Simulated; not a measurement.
# BrO, PBE: a self-consistent calculation at fixed positions

Program: an electronic-structure code (development build), plane waves with its own PAW datasets. The system is an isolated atom, molecule or cluster in a periodic box.

## Input

Lengths are in Å, energies in eV and positions fractional. Keys for the starting density, mixing and convergence are left out.

```yaml
crystal:
  lattice:
    - [10.896597, 0.0, 0.0]
    - [0.0, 9.674525, 0.0]
    - [0.0, 0.0, 8.62294]
  atoms:
    - { symbol: Br, position: [0.388107, 0.807359, 0.79769] }
    - { symbol: O, position: [0.529006, 0.736763, 0.705551] }
kpoints:
  mp_grid: { grid: [1, 1, 1], shift: [0.0, 0.0, 0.0] }
magnetization:
  spin_polarized: false
scf:
  occupations: { method: fermi_dirac }
  lower_state_search: "off"
hamiltonian:
  pseudopotentials: { kind: paw }
  xc: pbe
basis:
  ecutwfc: 420
```

## Result

- Free energy: -3346.6309 eV per cell, -1673.3155 eV per atom (its zero depends on the PAW datasets)
- Energy extrapolated to zero smearing: -3346.5184 eV per cell
- Valence electrons: 13
- k-points at the start of the run: 1
- Spin: not polarised

Electrons near each atom are the smooth valence density's integral over a sphere (radii in Å: Br 1.40, O 0.95). The spheres may overlap, only waves up to 11 Å⁻¹ are summed, and the values aren't ionic charges.

| Atom | Electrons |
|---|---|
| Br 1 | 6.04 |
| O 2 | 5.34 |

Long-wave Fourier components of the smooth valence density, as its integral over the cell times exp(-iG·r), in electrons:

| h k l | d, Å | Re | Im |
|---|---|---|---|
| 1 0 0 | 10.897 | -10.8 | -2.99 |
| 0 1 0 | 9.675 | 1.68 | 11.8 |
| 0 0 1 | 8.623 | 0.14 | 11.5 |
| 1 1 0 | 7.235 | 1.36 | -11.2 |
| 1 -1 0 | 7.235 | -3.54 | 8.44 |
| 1 0 1 | 6.762 | 2.76 | -10.9 |
| 1 0 -1 | 6.762 | -2.22 | 8.22 |
| 0 1 1 | 6.437 | -9.73 | 1.37 |
| 0 1 -1 | 6.437 | 11.1 | -1.45 |
| 1 1 1 | 5.542 | 10.6 | 1.22 |
| 1 1 -1 | 5.542 | -9.29 | -1.04 |
| 1 -1 1 | 5.542 | -9.26 | -3.63 |
| 1 -1 -1 | 5.542 | 5.83 | 2.23 |
| 2 0 0 | 5.448 | 6.02 | 3.12 |

This state isn't known to be the ground state.
